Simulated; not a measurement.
# SbMgCu, PBE with spin-orbit coupling: a self-consistent calculation at fixed positions

Program: an electronic-structure code (development build), plane waves with its own PAW datasets. The cell is strained, with displaced atoms. It was generated, and needn't be a real material.

## Input

Lengths are in Å, energies in eV and positions fractional. Keys for the starting density, mixing and convergence are left out.

```yaml
crystal:
  lattice:
    - [-0.003017, 3.013102, 3.080587]
    - [3.039584, -0.041255, 3.118826]
    - [2.993926, 3.005681, 0.004404]
  atoms:
    - { symbol: Sb, position: [0.029346, 0.017012, 0.063218] }
    - { symbol: Mg, position: [0.503743, 0.455822, 0.559171] }
    - { symbol: Cu, position: [0.314322, 0.30428, 0.152375], spin: 1, spin_axis: [0.70572, 0.70849, 0.00104] }
kpoints:
  mp_grid: { grid: [5, 5, 5], shift: [0.5, 0.5, 0.0] }
magnetization:
  noncollinear: true
  spin_orbit: true
scf:
  occupations: { method: fermi_dirac }
hamiltonian:
  pseudopotentials: { kind: paw_fr }
  xc: pbe
basis:
  ecutwfc: 420
```

## Result

- Free energy: -15035.8095 eV per cell, -5011.9365 eV per atom (its zero depends on the PAW datasets)
- Energy extrapolated to zero smearing: -15035.8026 eV per cell
- Valence electrons: 44
- k-points at the start of the run: 125
- Spin: spinor wavefunctions, with every site's spin moment under 0.01 μB

Electrons near each atom are the smooth valence density's integral over a sphere (radii in Å: Sb 1.40, Mg 1.40, Cu 1.40). The spheres may overlap, only waves up to 11 Å⁻¹ are summed, and the values aren't ionic charges.

| Atom | Electrons |
|---|---|
| Sb 1 | 13.40 |
| Mg 2 | 9.34 |
| Cu 3 | 18.97 |

Long-wave Fourier components of the smooth valence density, as the integral over the cell of the density times exp(-iG·r), in electrons:

| h k l | d, Å | Re | Im |
|---|---|---|---|
| 0 1 0 | 3.568 | -2.45 | -17.9 |
| 1 0 0 | 3.509 | -3.80 | -16.0 |
| 1 1 1 | 3.504 | 2.28 | 9.89 |
| 0 0 1 | 3.497 | 11.2 | -13.7 |
| 1 1 0 | 3.097 | 4.84 | 9.27 |
| 1 0 1 | 3.030 | -0.27 | -10.7 |
| 0 1 1 | 3.018 | 0.81 | -8.95 |
| 0 1 -1 | 2.178 | 17.9 | -4.38 |
| 1 2 1 | 2.176 | 21.2 | -9.08 |
| 1 -1 0 | 2.155 | 24.0 | -3.04 |
| 2 1 1 | 2.154 | 20.3 | -11.8 |
| 1 0 -1 | 2.147 | 18.0 | -6.81 |
| 1 1 2 | 2.121 | 18.6 | -2.74 |
| 1 2 0 | 1.875 | 9.71 | 0.05 |

This state isn't known to be the ground state.
